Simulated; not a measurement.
# Os2LuSi2, PBEsol with spin-orbit coupling: a self-consistent calculation at fixed positions

Program: an electronic-structure code (development build), plane waves with its own PAW datasets. The cell is strained, with displaced atoms. It was generated, and needn't be a real material.

## Input

Lengths are in Å, energies in eV and positions fractional. Keys for the starting density, mixing and convergence are left out.

```yaml
crystal:
  lattice:
    - [0.041509, 4.149567, 0.11622]
    - [4.115701, 0.041509, -0.015065]
    - [2.096109, 1.960502, -4.968312]
  atoms:
    - { symbol: Os, position: [0.752186, 0.264848, 0.486239], spin: 2, spin_axis: [0.36532, 0.34169, -0.8659] }
    - { symbol: Os, position: [0.240129, 0.759153, 0.507861], spin: 2, spin_axis: [0.36532, 0.34169, -0.8659] }
    - { symbol: Lu, position: [0.995891, 0.968852, 0.010079] }
    - { symbol: Si, position: [0.39215, 0.363497, 0.252984] }
    - { symbol: Si, position: [0.632756, 0.636475, 0.745203] }
kpoints:
  mp_grid: { grid: [5, 5, 4], shift: [0.0, 0.0, 0.5] }
magnetization:
  noncollinear: true
  spin_orbit: true
scf:
  occupations: { method: fermi_dirac, width: 0.048 }
hamiltonian:
  pseudopotentials: { kind: paw_fr }
  xc: pbesol
basis:
  ecutwfc: 420
```

## Result

- Free energy: -38433.6198 eV per cell, -7686.7240 eV per atom (its zero depends on the PAW datasets)
- Energy extrapolated to zero smearing: -38433.6058 eV per cell
- Valence electrons: 65
- k-points at the start of the run: 100
- Spin: spinor wavefunctions, with every site's spin moment under 0.01 μB

Electrons near each atom are the smooth valence density's integral over a sphere (radii in Å: Os 1.40, Lu 1.40, Si 1.40). The spheres may overlap, only waves up to 11 Å⁻¹ are summed, and the values aren't ionic charges.

| Atom | Electrons |
|---|---|
| Os 1 | 15.12 |
| Os 2 | 15.09 |
| Lu 3 | 22.78 |
| Si 4 | 4.11 |
| Si 5 | 4.00 |

Long-wave Fourier components of the smooth valence density, as its integral over the cell times exp(-iG·r), in electrons:

| h k l | d, Å | Re | Im |
|---|---|---|---|
| 0 0 1 | 5.013 | -4.73 | -1.84 |
| 1 0 0 | 3.907 | 17.6 | 0.74 |
| 0 1 1 | 3.817 | 15.3 | 2.63 |
| 0 1 0 | 3.796 | 16.2 | 3.81 |
| 1 0 1 | 3.758 | 17.6 | -0.52 |
| 1 1 1 | 2.950 | 0.95 | 3.12 |
| 1 -1 0 | 2.891 | 1.05 | -4.79 |
| 1 0 -1 | 2.674 | 15.3 | 1.31 |
| 0 1 2 | 2.604 | 18.4 | 1.02 |
| 0 1 -1 | 2.584 | 17.4 | 3.86 |
| 1 1 0 | 2.581 | 30.3 | 2.65 |
| 1 -1 -1 | 2.553 | 30.3 | -0.41 |
| 1 0 2 | 2.534 | 14.7 | -1.71 |
| 0 0 2 | 2.506 | 28.3 | -1.39 |

This state isn't known to be the ground state.
